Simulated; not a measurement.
# Cr2Se8P2As, PBE: a self-consistent calculation at fixed positions

Program: an electronic-structure code (development build), plane waves with its own PAW datasets. The cell is a crystal's, with a point defect. It was generated, and needn't be a real material.

## Input

Lengths are in Å, energies in eV and positions fractional. Keys for the starting density, mixing and convergence are left out.

```yaml
crystal:
  lattice:
    - [6.256713, 3.944653, -0.084995]
    - [6.347048, -4.08003, -0.017266]
    - [0.291263, 0.054788, -6.433087]
  atoms:
    - { symbol: Cr, position: [0.509061, 0.488302, 0.020748] }
    - { symbol: Se, position: [0.874421, 0.392094, 0.857547] }
    - { symbol: Se, position: [0.649311, 0.103803, 0.170848] }
    - { symbol: Se, position: [0.362962, 0.857904, 0.766414] }
    - { symbol: Se, position: [0.143872, 0.642364, 0.174392] }
    - { symbol: Se, position: [0.664736, 0.586653, 0.283977] }
    - { symbol: Se, position: [0.404988, 0.338244, 0.700094] }
    - { symbol: Cr, position: [0.018594, 0.998283, 0.016393] }
    - { symbol: P, position: [0.521795, 0.005843, 0.861493] }
    - { symbol: P, position: [0.957419, 0.443926, 0.143549] }
    - { symbol: Se, position: [0.135824, 0.12913, 0.250005] }
    - { symbol: Se, position: [0.873414, 0.880332, 0.698583] }
    - { symbol: As, position: [0.690981, 0.235667, 0.466431] }
kpoints:
  mp_grid: { grid: [3, 3, 3], shift: [0.5, 0.0, 0.0] }
magnetization:
  spin_polarized: false
scf:
  occupations: { method: fermi_dirac }
  lower_state_search: "off"
hamiltonian:
  pseudopotentials: { kind: paw }
  xc: pbe
basis:
  ecutwfc: 420
```

## Result

- Free energy: -56873.3739 eV per cell, -4374.8749 eV per atom (its zero depends on the PAW datasets)
- Energy extrapolated to zero smearing: -56873.1159 eV per cell
- Valence electrons: 181
- k-points at the start of the run: 14
- Spin: not polarised

Electrons near each atom are the smooth valence density's integral over a sphere (radii in Å: Cr 1.40, Se 1.40, P 1.39, As 1.40). The spheres may overlap, only waves up to 11 Å⁻¹ are summed, and the values aren't ionic charges.

| Atom | Electrons |
|---|---|
| Cr 1 | 13.09 |
| Se 2 | 15.21 |
| Se 3 | 15.14 |
| Se 4 | 15.17 |
| Se 5 | 14.94 |
| Se 6 | 15.21 |
| Se 7 | 14.99 |
| Cr 8 | 13.25 |
| P 9 | 4.71 |
| P 10 | 5.17 |
| Se 11 | 15.16 |
| Se 12 | 14.84 |
| As 13 | 14.00 |

Long-wave Fourier components of the smooth valence density, as its integral over the cell times exp(-iG·r), in electrons:

| h k l | d, Å | Re | Im |
|---|---|---|---|
| 0 1 0 | 6.836 | 2.33 | -16.6 |
| 1 0 0 | 6.696 | -3.52 | 16.8 |
| 0 0 1 | 6.430 | 28.8 | -6.85 |
| 1 1 0 | 6.292 | 33.0 | 3.26 |
| 1 0 1 | 4.741 | 15.8 | -18.2 |
| 0 1 1 | 4.717 | -9.67 | 14.1 |
| 0 1 -1 | 4.651 | 2.14 | -1.25 |
| 1 1 1 | 4.623 | 3.89 | -15.9 |
| 1 0 -1 | 4.541 | 6.33 | -0.17 |
| 1 1 -1 | 4.381 | 15.1 | -4.06 |
| 1 -1 0 | 4.011 | 3.18 | -13.9 |
| 1 2 0 | 3.752 | 4.80 | 5.63 |
| 2 1 0 | 3.683 | -9.96 | -4.02 |
| 1 -1 1 | 3.430 | -0.36 | 2.68 |

This state isn't known to be the ground state.
